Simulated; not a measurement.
# Rb2F6Ge, PBEsol: a self-consistent calculation at fixed positions

Program: an electronic-structure code (development build), plane waves with its own PAW datasets. The cell is strained, with displaced atoms. It was generated, and needn't be a real material.

## Input

Lengths are in Å, energies in eV and positions fractional. Keys for the starting density, mixing and convergence are left out.

```yaml
crystal:
  lattice:
    - [5.927173, 0.070792, -0.192802]
    - [-2.902279, 4.932554, 0.149471]
    - [-0.158681, 0.050435, 4.784376]
  atoms:
    - { symbol: Rb, position: [0.348577, 0.647852, 0.681047] }
    - { symbol: Rb, position: [0.622646, 0.322773, 0.302973] }
    - { symbol: F, position: [0.13149, 0.847443, 0.208527] }
    - { symbol: F, position: [0.138537, 0.289353, 0.176283] }
    - { symbol: F, position: [0.709482, 0.848631, 0.193978] }
    - { symbol: F, position: [0.81225, 0.125853, 0.80764] }
    - { symbol: F, position: [0.269145, 0.124758, 0.796582] }
    - { symbol: F, position: [0.864115, 0.731142, 0.746952] }
    - { symbol: Ge, position: [0.007844, 0.002005, 0.031986] }
kpoints:
  mp_grid: { grid: [4, 4, 4], shift: [0.0, 0.0, 0.5] }
magnetization:
  spin_polarized: false
scf:
  occupations: { method: fermi_dirac }
  lower_state_search: "off"
hamiltonian:
  pseudopotentials: { kind: paw }
  xc: pbesol
basis:
  ecutwfc: 420
```

## Result

- Free energy: -15496.3784 eV per cell, -1721.8198 eV per atom (its zero depends on the PAW datasets)
- Energy extrapolated to zero smearing: -15496.3784 eV per cell
- Valence electrons: 74
- k-points at the start of the run: 32
- Spin: not polarised

Electrons near each atom are the smooth valence density's integral over a sphere (radii in Å: Rb 1.40, F 0.96, Ge 1.40). The spheres may overlap, only waves up to 11 Å⁻¹ are summed, and the values aren't ionic charges.

| Atom | Electrons |
|---|---|
| Rb 1 | 7.45 |
| Rb 2 | 7.47 |
| F 3 | 6.90 |
| F 4 | 6.89 |
| F 5 | 6.78 |
| F 6 | 6.72 |
| F 7 | 6.76 |
| F 8 | 6.71 |
| Ge 9 | 16.81 |

Long-wave Fourier components of the smooth valence density, as its integral over the cell times exp(-iG·r), in electrons:

| h k l | d, Å | Re | Im |
|---|---|---|---|
| 1 0 0 | 5.140 | 16.1 | -0.20 |
| 1 -1 0 | 5.027 | 20.0 | -0.47 |
| 0 1 0 | 4.966 | 19.2 | 0.79 |
| 0 0 1 | 4.776 | 17.2 | -1.67 |
| 1 -1 -1 | 3.585 | 16.1 | 4.18 |
| 1 0 -1 | 3.581 | 15.0 | 0.86 |
| 0 1 1 | 3.482 | 14.2 | -3.49 |
| 1 0 1 | 3.422 | 14.8 | -2.68 |
| 0 1 -1 | 3.404 | 17.4 | -2.15 |
| 1 -1 1 | 3.351 | 11.5 | -0.03 |
| 2 -1 0 | 2.958 | 7.94 | -2.92 |
| 1 1 0 | 2.921 | 8.78 | 2.92 |
| 1 -2 0 | 2.858 | 8.14 | -3.23 |
| 2 -1 -1 | 2.592 | -2.00 | 0.13 |

This state isn't known to be the ground state.
